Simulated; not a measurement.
# La3Sn4Mg4, a composed functional: a self-consistent calculation at fixed positions

Program: an electronic-structure code (development build), plane waves with its own PAW datasets. The cell is a crystal's, with a point defect. It was generated, and needn't be a real material.

## Input

Lengths are in Å, energies in eV and positions fractional. Keys for the starting density, mixing and convergence are left out.

```yaml
crystal:
  lattice:
    - [8.280014, 0.128738, -0.176907]
    - [0.077255, 4.67412, -0.003206]
    - [-0.191469, -0.005782, 8.85354]
  atoms:
    - { symbol: La, position: [0.015852, 0.272297, 0.696659] }
    - { symbol: La, position: [0.504954, 0.743136, 0.20488] }
    - { symbol: La, position: [0.001523, 0.755893, 0.31862] }
    - { symbol: Sn, position: [0.284664, 0.286829, 0.385503] }
    - { symbol: Sn, position: [0.207447, 0.738579, 0.88534] }
    - { symbol: Sn, position: [0.783743, 0.269187, 0.101315] }
    - { symbol: Sn, position: [0.707745, 0.764004, 0.602074] }
    - { symbol: Mg, position: [0.150651, 0.268325, 0.046257] }
    - { symbol: Mg, position: [0.345574, 0.77936, 0.579708] }
    - { symbol: Mg, position: [0.64038, 0.274974, 0.426808] }
    - { symbol: Mg, position: [0.859684, 0.755865, 0.94002] }
kpoints:
  mp_grid: { grid: [2, 4, 2], shift: [0.0, 0.5, 0.5] }
magnetization:
  spin_polarized: false
scf:
  occupations: { method: fermi_dirac, width: 0.0178 }
  lower_state_search: "off"
hamiltonian:
  pseudopotentials: { kind: paw }
  xc: { exchange: { rpw86: 0.89, rpbe: 0.11 }, correlation: lyp }
basis:
  ecutwfc: 420
```

## Result

- Free energy: -50888.9576 eV per cell, -4626.2689 eV per atom (its zero depends on the PAW datasets)
- Energy extrapolated to zero smearing: -50888.9504 eV per cell
- Valence electrons: 129
- k-points at the start of the run: 8
- Spin: not polarised

Electrons near each atom are the smooth valence density's integral over a sphere (radii in Å: La 1.40, Sn 1.40, Mg 1.40). The spheres may overlap, only waves up to 11 Å⁻¹ are summed, and the values aren't ionic charges.

| Atom | Electrons |
|---|---|
| La 1 | 8.20 |
| La 2 | 8.18 |
| La 3 | 8.18 |
| Sn 4 | 12.44 |
| Sn 5 | 12.44 |
| Sn 6 | 12.41 |
| Sn 7 | 12.35 |
| Mg 8 | 9.00 |
| Mg 9 | 8.90 |
| Mg 10 | 9.01 |
| Mg 11 | 8.97 |

Long-wave Fourier components of the smooth valence density, as its integral over the cell times exp(-iG·r), in electrons:

| h k l | d, Å | Re | Im |
|---|---|---|---|
| 0 0 1 | 8.847 | -3.35 | -7.62 |
| 1 0 0 | 8.271 | 9.44 | -1.53 |
| 1 0 -1 | 6.176 | 17.5 | -8.94 |
| 1 0 1 | 5.917 | 23.1 | 9.44 |
| 0 1 0 | 4.672 | -5.17 | 7.22 |
| 0 0 2 | 4.424 | 16.4 | -0.98 |
| 2 0 0 | 4.136 | -27.0 | -3.89 |
| 0 1 -1 | 4.132 | 20.0 | -3.41 |
| 0 1 1 | 4.131 | -22.3 | 3.10 |
| 1 1 0 | 4.125 | -1.44 | -3.28 |
| 1 -1 0 | 4.013 | -0.43 | 6.17 |
| 1 0 -2 | 3.972 | -21.4 | -2.77 |
| 1 0 2 | 3.833 | 18.2 | 7.92 |
| 2 0 -1 | 3.810 | -2.83 | 6.26 |

This state isn't known to be the ground state.
